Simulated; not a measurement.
# Ba2Al2Ge2H2, r2SCANh: a self-consistent calculation at fixed positions

Program: an electronic-structure code (development build), plane waves with its own PAW datasets. The cell is strained, with displaced atoms. It was generated, and needn't be a real material.

## Input

Lengths are in Å, energies in eV and positions fractional. Keys for the starting density, mixing and convergence are left out.

```yaml
crystal:
  lattice:
    - [2.111984, 3.658819, -4.989781]
    - [-2.235165, 3.900838, 0.123284]
    - [2.020032, 3.947531, 5.159754]
  atoms:
    - { symbol: Ba, position: [0.006864, 0.991273, 0.996866] }
    - { symbol: Ba, position: [0.512523, 0.971218, 0.519015] }
    - { symbol: Al, position: [0.064726, 0.6748, 0.601715] }
    - { symbol: Al, position: [0.57512, 0.667994, 0.109378] }
    - { symbol: Ge, position: [0.430899, 0.371532, 0.881852] }
    - { symbol: Ge, position: [0.944922, 0.315897, 0.398047] }
    - { symbol: H, position: [0.391716, 0.658735, 0.271926] }
    - { symbol: H, position: [0.894173, 0.652497, 0.772214] }
kpoints:
  mp_grid: { grid: [2, 3, 2], shift: [0, 0, 0] }
magnetization:
  spin_polarized: false
scf:
  occupations: { method: fermi_dirac, width: 0.017 }
hamiltonian:
  pseudopotentials: { kind: paw }
  xc: r2scanh
basis:
  ecutwfc: 500
```

## Result

The hybrid ran on the mesh above. Its free energy and density were then corrected to a 3×5×3 mesh, by adding the change that an r2SCAN run showed between the two meshes.

- Free energy: -21651.3715 eV per cell, -2706.4214 eV per atom (its zero depends on the PAW datasets)
- Valence electrons: 56
- k-points at the start of the run: 8
- Spin: not polarised

Electrons near each atom are the smooth valence density's integral over a sphere (radii in Å: Ba 1.40, Al 1.40, Ge 1.40, H 0.66). The spheres may overlap, only waves up to 11 Å⁻¹ are summed, and the values aren't ionic charges.

| Atom | Electrons |
|---|---|
| Ba 1 | 7.39 |
| Ba 2 | 7.41 |
| Al 3 | 2.22 |
| Al 4 | 2.12 |
| Ge 5 | 13.08 |
| Ge 6 | 13.10 |
| H 7 | 0.69 |
| H 8 | 0.71 |

Long-wave Fourier components of the smooth valence density, as its integral over the cell times exp(-iG·r), in electrons:

| h k l | d, Å | Re | Im |
|---|---|---|---|
| 0 0 1 | 5.995 | -0.83 | 1.94 |
| 1 0 0 | 5.924 | 0.48 | -0.68 |
| 1 0 -1 | 5.069 | -12.1 | 5.06 |
| 0 1 1 | 4.194 | -2.82 | -0.25 |
| 1 1 0 | 4.022 | 2.89 | -1.08 |
| 1 1 1 | 3.845 | -2.55 | 16.3 |
| 0 1 0 | 3.824 | -4.38 | -13.8 |
| 1 0 1 | 3.683 | -2.64 | -17.1 |
| 0 1 2 | 3.147 | 23.1 | -14.6 |
| 1 -1 -1 | 3.115 | 11.5 | -19.0 |
| 1 0 -2 | 3.086 | 0.99 | -0.23 |
| 2 0 -1 | 3.057 | -0.10 | 0.40 |
| 0 0 2 | 2.997 | 9.01 | 17.8 |
| 1 1 -1 | 2.993 | 22.5 | 13.5 |

This state isn't known to be the ground state.
